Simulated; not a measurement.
# Ce2Sn2Te2, HSE06: a self-consistent calculation at fixed positions

Program: an electronic-structure code (development build), plane waves with its own PAW datasets. The cell is a known structure type with other elements put in, at an estimated volume. It was generated, and needn't be a real material.

## Input

Lengths are in Å, energies in eV and positions fractional. Keys for the starting density, mixing and convergence are left out.

```yaml
crystal:
  lattice:
    - [0.0, 5.746927, 0.0]
    - [3.911865, 0.0, 0.0]
    - [1.955933, 2.873464, -7.003695]
  atoms:
    - { symbol: Ce, position: [0.11847, 0.61847, 0.76306] }
    - { symbol: Ce, position: [0.88153, 0.38153, 0.23694] }
    - { symbol: Sn, position: [0.25672, 0.0, 0.0] }
    - { symbol: Sn, position: [0.74328, 0.0, 0.0] }
    - { symbol: Te, position: [0.29073, 0.29073, 0.41854] }
    - { symbol: Te, position: [0.70927, 0.70927, 0.58146] }
kpoints:
  mp_grid: { grid: [2, 3, 2], shift: [0, 0, 0] }
magnetization:
  spin_polarized: false
scf:
  occupations: { method: fermi_dirac }
hamiltonian:
  pseudopotentials: { kind: paw }
  xc: hse06
basis:
  ecutwfc: 420
```

## Result

The hybrid ran on the mesh above. Its free energy and density were then corrected to a 4×5×3 mesh, by adding the change that a PBE run showed between the two meshes.

- Free energy: -39184.5490 eV per cell, -6530.7582 eV per atom (its zero depends on the PAW datasets)
- Valence electrons: 84
- k-points at the start of the run: 6
- Spin: not polarised

Electrons near each atom are the smooth valence density's integral over a sphere (radii in Å: Ce 1.40, Sn 1.40, Te 1.40). The spheres may overlap, only waves up to 11 Å⁻¹ are summed, and the values aren't ionic charges.

| Atom | Electrons |
|---|---|
| Ce 1 | 9.43 |
| Ce 2 | 9.43 |
| Sn 3 | 12.49 |
| Sn 4 | 12.49 |
| Te 5 | 14.18 |
| Te 6 | 14.18 |

Long-wave Fourier components of the smooth valence density, as its integral over the cell times exp(-iG·r), in electrons:

| h k l | d, Å | Re | Im |
|---|---|---|---|
| 0 0 1 | 7.004 | 1.58 | 0.00 |
| 1 0 0 | 5.317 | 4.90 | 0.00 |
| 1 0 1 | 5.317 | 4.90 | 0.00 |
| 0 1 0 | 3.768 | 4.51 | 0.00 |
| 0 1 1 | 3.768 | 4.50 | 0.00 |
| 1 0 2 | 3.624 | 7.18 | 0.00 |
| 1 0 -1 | 3.624 | 7.18 | 0.00 |
| 0 0 2 | 3.502 | 18.4 | 0.00 |
| 1 -1 0 | 3.234 | 9.32 | 0.00 |
| 1 1 1 | 3.234 | 9.33 | 0.00 |
| 0 1 2 | 2.999 | 34.6 | 0.00 |
| 0 1 -1 | 2.999 | 34.6 | 0.00 |
| 1 1 0 | 2.936 | -17.4 | 0.00 |
| 1 -1 1 | 2.936 | -17.4 | 0.00 |

This state isn't known to be the ground state.
